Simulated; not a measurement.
# Y2FeC6N6, a composed functional: a self-consistent calculation at fixed positions

Program: an electronic-structure code (development build), plane waves with its own PAW datasets. The cell is a known structure type with other elements put in, then strained and with its atoms displaced. It was generated, and needn't be a real material.

## Input

Lengths are in Å, energies in eV and positions fractional. Keys for the starting density, mixing and convergence are left out.

```yaml
crystal:
  lattice:
    - [-0.040352, 5.375591, 5.381948]
    - [5.420514, -0.051667, 5.393263]
    - [5.426583, 5.392975, -0.057737]
  atoms:
    - { symbol: "Y", position: [0.494513, 0.496219, 0.50684] }
    - { symbol: "Y", position: [0.248431, 0.250262, 0.250102] }
    - { symbol: Fe, position: [0.000112, 0.996607, 0.999445] }
    - { symbol: C, position: [0.809229, 0.188677, 0.188561] }
    - { symbol: C, position: [0.815104, 0.186508, 0.815593] }
    - { symbol: C, position: [0.191354, 0.811219, 0.8061] }
    - { symbol: C, position: [0.187031, 0.8085, 0.187703] }
    - { symbol: C, position: [0.808984, 0.814387, 0.186] }
    - { symbol: C, position: [0.187532, 0.196512, 0.806843] }
    - { symbol: "N", position: [0.687243, 0.309886, 0.312025] }
    - { symbol: "N", position: [0.690699, 0.311558, 0.686504] }
    - { symbol: "N", position: [0.306185, 0.691578, 0.69025] }
    - { symbol: "N", position: [0.313172, 0.68493, 0.310131] }
    - { symbol: "N", position: [0.690259, 0.694301, 0.309757] }
    - { symbol: "N", position: [0.305466, 0.313217, 0.687175] }
kpoints:
  mp_grid: { grid: [3, 3, 3], shift: [0.0, 0.5, 0.0] }
magnetization:
  spin_polarized: false
scf:
  occupations: { method: fermi_dirac }
  lower_state_search: "off"
hamiltonian:
  pseudopotentials: { kind: paw }
  xc: { exchange: r2scan, correlation: pbe }
basis:
  ecutwfc: 500
```

## Result

- Free energy: -16012.4587 eV per cell, -1067.4972 eV per atom (its zero depends on the PAW datasets)
- Energy extrapolated to zero smearing: -16012.2929 eV per cell
- Valence electrons: 92
- k-points at the start of the run: 14
- Spin: not polarised

Electrons near each atom are the smooth valence density's integral over a sphere (radii in Å: Y 1.40, Fe 1.40, C 1.06, N 1.02). The spheres may overlap, only waves up to 11 Å⁻¹ are summed, and the values aren't ionic charges.

| Atom | Electrons |
|---|---|
| Y 1 | 9.92 |
| Y 2 | 8.63 |
| Fe 3 | 16.36 |
| C 4 | 3.94 |
| C 5 | 3.85 |
| C 6 | 4.09 |
| C 7 | 3.92 |
| C 8 | 4.08 |
| C 9 | 4.12 |
| N 10 | 5.10 |
| N 11 | 5.05 |
| N 12 | 5.21 |
| N 13 | 5.09 |
| N 14 | 5.15 |
| N 15 | 5.26 |

Long-wave Fourier components of the smooth valence density, as its integral over the cell times exp(-iG·r), in electrons:

| h k l | d, Å | Re | Im |
|---|---|---|---|
| 0 0 1 | 6.294 | 3.06 | -7.95 |
| 0 1 0 | 6.284 | 3.09 | -8.29 |
| 1 0 0 | 6.266 | 3.48 | -8.78 |
| 1 1 1 | 6.205 | 3.58 | 8.57 |
| 0 1 1 | 5.444 | 34.5 | 0.23 |
| 1 1 0 | 5.416 | 34.4 | 1.06 |
| 1 0 1 | 5.410 | 34.8 | 0.62 |
| 1 0 -1 | 3.856 | 20.0 | 0.31 |
| 0 1 -1 | 3.852 | 20.3 | 0.93 |
| 1 -1 0 | 3.849 | 20.4 | 0.47 |
| 1 1 2 | 3.825 | 20.3 | 0.19 |
| 1 2 1 | 3.823 | 19.8 | 1.35 |
| 2 1 1 | 3.803 | 20.0 | 0.99 |
| 1 -1 -1 | 3.289 | 6.52 | 5.54 |

This state isn't known to be the ground state.
